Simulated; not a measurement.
# Fe4C4O12, PBE +U: a self-consistent calculation at fixed positions

Program: an electronic-structure code (development build), plane waves with its own PAW datasets. The cell matches entry 9016491 of the Crystallography Open Database, at 0.992 times its volume per atom.

## Input

Lengths are in Å, energies in eV and positions fractional. Keys for the starting density, mixing and convergence are left out.

```yaml
crystal:
  lattice:
    - [2.29741732, -1.32640818, 9.58462359]
    - [-2.29741732, 1.32641815, 4.79231179]
    - [2.29741732, 3.97924449, 0.0]
  atoms:
    - { symbol: Fe, position: [0.0, 0.0, 0.0], spin: 4.0 }
    - { symbol: Fe, position: [0.5, 0.0, 0.5], spin: 4.0 }
    - { symbol: Fe, position: [0.0, 0.5, 0.5], spin: 4.0 }
    - { symbol: Fe, position: [0.5, 0.5, 0.0], spin: 4.0 }
    - { symbol: C, position: [0.25, 0.25, 0.0] }
    - { symbol: C, position: [0.75, 0.25, 0.5] }
    - { symbol: C, position: [0.25, 0.75, 0.5] }
    - { symbol: C, position: [0.75, 0.75, 0.0] }
    - { symbol: O, position: [0.3882, 0.9736, 0.1382] }
    - { symbol: O, position: [0.8882, 0.9736, 0.6382] }
    - { symbol: O, position: [0.1118, 0.5264, 0.1382] }
    - { symbol: O, position: [0.6118, 0.5264, 0.6382] }
    - { symbol: O, position: [0.25, 0.25, 0.7236] }
    - { symbol: O, position: [0.75, 0.25, 0.2236] }
    - { symbol: O, position: [0.1118, 0.0264, 0.3618] }
    - { symbol: O, position: [0.6118, 0.0264, 0.8618] }
    - { symbol: O, position: [0.3882, 0.4736, 0.3618] }
    - { symbol: O, position: [0.8882, 0.4736, 0.8618] }
    - { symbol: O, position: [0.25, 0.75, 0.7764] }
    - { symbol: O, position: [0.75, 0.75, 0.2764] }
kpoints:
  mp_grid: { grid: [3, 5, 4], shift: [0.0, 0.0, 0.0] }
magnetization:
  spin_polarized: true
scf:
  occupations: { method: cold, width: 0.0319 }
  lower_state_search: full
hamiltonian:
  pseudopotentials: { kind: paw }
  xc: pbe
  hubbard:
    projectors: all-electron-ortho-atomic
    sites: [{ species: Fe, l: d, u: 6.55, j: 0.84 }]
basis:
  ecutwfc: 420
```

## Result

- Free energy: -25723.5314 eV per cell, -1286.1766 eV per atom (its zero depends on the PAW datasets)
- Energy extrapolated to zero smearing: -25723.5314 eV per cell
- Valence electrons: 152
- k-points at the start of the run: 31 (the crystal's symmetry wasn't imposed)
- Spin: collinear
- Total spin moment of the cell: about 0.0 μB

Electrons near each atom are the smooth valence density's integral over a sphere (radii in Å: Fe 1.40, C 1.06, O 0.95). The spheres may overlap, only waves up to 11 Å⁻¹ are summed, and the values aren't ionic charges. The spin moments are the program's own, from other spheres that don't overlap.

| Atom | Electrons | Spin moment, μB |
|---|---|---|
| Fe 1 | 15.64 | -3.42 |
| Fe 2 | 15.65 | -3.42 |
| Fe 3 | 15.64 | 3.42 |
| Fe 4 | 15.65 | 3.42 |
| C 5 | 6.17 | 0.00 |
| C 6 | 6.17 | 0.00 |
| C 7 | 6.17 | 0.00 |
| C 8 | 6.17 | 0.00 |
| O 9 | 6.06 | 0.00 |
| O 10 | 6.06 | 0.00 |
| O 11 | 6.06 | 0.00 |
| O 12 | 6.06 | 0.00 |
| O 13 | 6.06 | 0.00 |
| O 14 | 6.06 | 0.00 |
| O 15 | 6.06 | 0.00 |
| O 16 | 6.06 | 0.00 |
| O 17 | 6.06 | 0.00 |
| O 18 | 6.06 | 0.00 |
| O 19 | 6.06 | 0.00 |
| O 20 | 6.06 | 0.00 |

Long-wave Fourier components of the smooth valence density, as its integral over the cell times exp(-iG·r), in electrons:

| h k l | d, Å | Re | Im |
|---|---|---|---|
| 1 1 1 | 3.481 | 26.4 | 0.00 |
| 2 0 0 | 3.481 | 26.4 | 0.00 |
| 1 1 -1 | 3.481 | 26.4 | 0.00 |
| 2 1 1 | 3.317 | -0.03 | 0.00 |
| 2 1 -1 | 3.317 | -0.03 | 0.00 |
| 0 1 1 | 2.944 | -0.04 | 0.00 |
| 0 1 -1 | 2.944 | -0.04 | 0.00 |
| 2 0 1 | 2.775 | 0.10 | 0.00 |
| 2 0 -1 | 2.775 | -0.10 | 0.00 |
| 3 2 0 | 2.704 | -0.12 | 0.00 |
| 3 1 1 | 2.667 | 60.4 | 0.00 |
| 2 2 0 | 2.667 | 60.2 | 0.00 |
| 3 1 -1 | 2.667 | 60.4 | 0.00 |
| 4 2 0 | 2.396 | -11.7 | 0.00 |

This state isn't known to be the ground state.
